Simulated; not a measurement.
# Er4B4Al2, PBE: a self-consistent calculation at fixed positions

Program: an electronic-structure code (development build), plane waves with its own PAW datasets. The cell is a known structure type with other elements put in, at an estimated volume. It was generated, and needn't be a real material.

## Input

Lengths are in Å, energies in eV and positions fractional. Keys for the starting density, mixing and convergence are left out.

```yaml
crystal:
  lattice:
    - [4.00758659, 2.69616932, 1.90522223]
    - [4.00758659, -2.69616932, 1.90522325]
    - [-4.00758659, -2.69616932, 5.71566872]
  atoms:
    - { symbol: Er, position: [0.105565, 0.71113, 0.394435], spin: 3.0 }
    - { symbol: Er, position: [0.605565, 0.71113, 0.894435], spin: 3.0 }
    - { symbol: Er, position: [0.394435, 0.28887, 0.105565], spin: 3.0 }
    - { symbol: Er, position: [0.894435, 0.28887, 0.605565], spin: 3.0 }
    - { symbol: B, position: [0.0393, 0.7107, 0.75], spin: 0.0 }
    - { symbol: B, position: [0.5393, 0.7107, 0.25], spin: 0.0 }
    - { symbol: B, position: [0.4607, 0.2893, 0.75], spin: 0.0 }
    - { symbol: B, position: [0.9607, 0.2893, 0.25], spin: 0.0 }
    - { symbol: Al, position: [0.0, 0.0, 0.0], spin: 0.0 }
    - { symbol: Al, position: [0.5, 0.0, 0.5], spin: 0.0 }
kpoints:
  mp_grid: { grid: [4, 4, 3], shift: [0.5, 0.0, 0.5] }
magnetization:
  spin_polarized: true
scf:
  occupations: { method: fermi_dirac, width: 0.0797 }
hamiltonian:
  pseudopotentials: { kind: paw }
  xc: pbe
basis:
  ecutwfc: 420
```

## Result

- Free energy: -50048.0034 eV per cell, -5004.8003 eV per atom (its zero depends on the PAW datasets)
- Energy extrapolated to zero smearing: -50047.8480 eV per cell
- Valence electrons: 106
- k-points at the start of the run: 24 (the crystal's symmetry wasn't imposed)
- Spin: collinear
- Total spin moment of the cell: about 11.0 μB

Electrons near each atom are the smooth valence density's integral over a sphere (radii in Å: Er 1.40, B 1.15, Al 1.40). The spheres may overlap, only waves up to 11 Å⁻¹ are summed, and the values aren't ionic charges. The spin moments are the program's own, from other spheres that don't overlap.

| Atom | Electrons | Spin moment, μB |
|---|---|---|
| Er 1 | 20.01 | 2.69 |
| Er 2 | 20.01 | 2.69 |
| Er 3 | 20.01 | 2.69 |
| Er 4 | 20.01 | 2.69 |
| B 5 | 2.53 | 0.02 |
| B 6 | 2.53 | 0.02 |
| B 7 | 2.53 | 0.03 |
| B 8 | 2.53 | 0.03 |
| Al 9 | 2.23 | 0.00 |
| Al 10 | 2.23 | 0.00 |

Long-wave Fourier components of the smooth valence density, as its integral over the cell times exp(-iG·r), in electrons:

| h k l | d, Å | Re | Im |
|---|---|---|---|
| 0 1 0 | 4.474 | -16.3 | 0.00 |
| 1 0 -1 | 4.474 | -16.3 | 0.00 |
| 1 1 -1 | 4.008 | -49.6 | 0.00 |
| 1 1 1 | 3.441 | 10.0 | 0.00 |
| 0 0 2 | 3.441 | 10.0 | 0.00 |
| 0 1 2 | 3.112 | -56.5 | 0.01 |
| 1 0 1 | 3.112 | -56.5 | -0.01 |
| 1 -1 -1 | 2.696 | 49.9 | 0.00 |
| 1 2 1 | 2.458 | 45.1 | -0.01 |
| 1 0 -3 | 2.458 | 45.0 | 0.01 |
| 2 1 0 | 2.458 | 45.1 | 0.01 |
| 0 1 -2 | 2.458 | 45.1 | -0.01 |
| 2 1 -2 | 2.394 | 32.0 | -0.02 |
| 1 2 -1 | 2.394 | 32.0 | 0.02 |

This state isn't known to be the ground state. An open f shell has many self-consistent states, and a run often ends in a higher one.
